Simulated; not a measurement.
# CsCrP2S7, PBE: a self-consistent calculation at fixed positions

Program: an electronic-structure code (development build), plane waves with its own PAW datasets. The cell is a slab in vacuum. It was generated, and needn't be a real material.

## Input

Lengths are in Å, energies in eV and positions fractional. Keys for the starting density, mixing and convergence are left out.

```yaml
crystal:
  lattice:
    - [6.806286, 0.0, 0.0]
    - [0.589802, -6.581992, 0.0]
    - [0.0, 0.0, 13.815312]
  atoms:
    - { symbol: Cs, position: [0.088429, 0.048618, 0.380628] }
    - { symbol: Cr, position: [0.539992, 0.504606, 0.188302] }
    - { symbol: P, position: [0.661057, 0.635377, 0.403487] }
    - { symbol: P, position: [0.470712, 0.03563, 0.122691] }
    - { symbol: S, position: [0.835854, 0.625265, 0.275526] }
    - { symbol: S, position: [0.241436, 0.313284, 0.126356] }
    - { symbol: S, position: [0.39351, 0.501449, 0.358127] }
    - { symbol: S, position: [0.682475, 0.12481, 0.176569] }
    - { symbol: S, position: [0.71055, 0.557891, 0.0476] }
    - { symbol: S, position: [0.327399, 0.811543, 0.171361] }
    - { symbol: S, position: [0.603296, 0.946629, 0.421268] }
kpoints:
  mp_grid: { grid: [3, 3, 1], shift: [0.5, 0.5, 0.0] }
magnetization:
  spin_polarized: false
scf:
  occupations: { method: fermi_dirac }
  lower_state_search: "off"
hamiltonian:
  pseudopotentials: { kind: paw }
  xc: pbe
basis:
  ecutwfc: 420
```

## Result

- Free energy: -16874.9303 eV per cell, -1534.0846 eV per atom (its zero depends on the PAW datasets)
- Energy extrapolated to zero smearing: -16874.7838 eV per cell
- Valence electrons: 75
- k-points at the start of the run: 5
- Spin: not polarised

Electrons near each atom are the smooth valence density's integral over a sphere (radii in Å: Cs 1.40, Cr 1.40, P 1.39, S 1.32). The spheres may overlap, only waves up to 11 Å⁻¹ are summed, and the values aren't ionic charges.

| Atom | Electrons |
|---|---|
| Cs 1 | 6.68 |
| Cr 2 | 13.16 |
| P 3 | 4.85 |
| P 4 | 5.54 |
| S 5 | 5.28 |
| S 6 | 5.11 |
| S 7 | 5.25 |
| S 8 | 5.69 |
| S 9 | 5.01 |
| S 10 | 5.47 |
| S 11 | 5.31 |

Long-wave Fourier components of the smooth valence density, as its integral over the cell times exp(-iG·r), in electrons:

| h k l | d, Å | Re | Im |
|---|---|---|---|
| 0 0 1 | 13.815 | 3.83 | -53.3 |
| 0 0 2 | 6.908 | -11.9 | -7.46 |
| 1 0 0 | 6.779 | -23.5 | 6.50 |
| 0 1 0 | 6.582 | -9.88 | 4.00 |
| 1 0 1 | 6.086 | -3.81 | 17.6 |
| 1 0 -1 | 6.086 | -10.0 | -17.3 |
| 0 1 1 | 5.942 | -5.95 | 4.73 |
| 0 1 -1 | 5.942 | -10.8 | -13.3 |
| 1 1 0 | 4.948 | 5.32 | -9.68 |
| 1 0 2 | 4.838 | 4.74 | 12.6 |
| 1 0 -2 | 4.838 | 6.55 | -11.7 |
| 0 1 2 | 4.765 | 2.45 | 6.10 |
| 0 1 -2 | 4.765 | 13.5 | -7.41 |
| 1 1 1 | 4.658 | -4.28 | -8.32 |

This state isn't known to be the ground state.
